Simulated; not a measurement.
# ScAs, a composed functional: a self-consistent calculation at fixed positions

Program: an electronic-structure code (development build), plane waves with its own PAW datasets. The cell matches entry 9008711 of the Crystallography Open Database, at 1.025 times its volume per atom.

## Input

Lengths are in Å, energies in eV and positions fractional. Keys for the starting density, mixing and convergence are left out.

```yaml
crystal:
  lattice:
    - [0.0, 2.76591092, 2.76591092]
    - [2.76591092, 0.0, 2.76591092]
    - [2.76591092, 2.76591092, 0.0]
  atoms:
    - { symbol: Sc, position: [0.0, 0.0, 0.0] }
    - { symbol: As, position: [0.5, 0.5, 0.5] }
kpoints:
  mp_grid: { grid: [6, 6, 6], shift: [0.0, 0.0, 0.0] }
magnetization:
  spin_polarized: false
scf:
  occupations: { method: fermi_dirac }
  lower_state_search: "off"
hamiltonian:
  pseudopotentials: { kind: paw }
  xc: { exchange: r2scan, correlation: pbesol }
basis:
  ecutwfc: 500
```

## Result

- Free energy: -7017.6617 eV per cell, -3508.8309 eV per atom (its zero depends on the PAW datasets)
- Energy extrapolated to zero smearing: -7017.6593 eV per cell
- Valence electrons: 26
- k-points at the start of the run: 16
- Spin: not polarised

Electrons near each atom are the smooth valence density's integral over a sphere (radii in Å: Sc 1.40, As 1.40). The spheres may overlap, only waves up to 11 Å⁻¹ are summed, and the values aren't ionic charges.

| Atom | Electrons |
|---|---|
| Sc 1 | 9.42 |
| As 2 | 14.34 |

Long-wave Fourier components of the smooth valence density, as its integral over the cell times exp(-iG·r), in electrons:

| h k l | d, Å | Re | Im |
|---|---|---|---|
| 0 0 1 | 3.194 | -4.01 | 0.00 |
| 0 1 0 | 3.194 | -4.01 | 0.00 |
| 1 0 0 | 3.194 | -4.01 | 0.00 |
| 1 1 1 | 3.194 | -4.01 | 0.00 |
| 0 1 1 | 2.766 | 15.4 | 0.00 |
| 1 0 1 | 2.766 | 15.4 | 0.00 |
| 1 1 0 | 2.766 | 15.4 | 0.00 |
| 0 1 -1 | 1.956 | 10.9 | 0.00 |
| 1 0 -1 | 1.956 | 10.9 | 0.00 |
| 1 1 2 | 1.956 | 10.9 | 0.00 |
| 1 2 1 | 1.956 | 10.9 | 0.00 |
| 1 -1 0 | 1.956 | 10.9 | 0.00 |
| 2 1 1 | 1.956 | 10.9 | 0.00 |
| 0 1 2 | 1.668 | -2.71 | 0.00 |

This state isn't known to be the ground state.
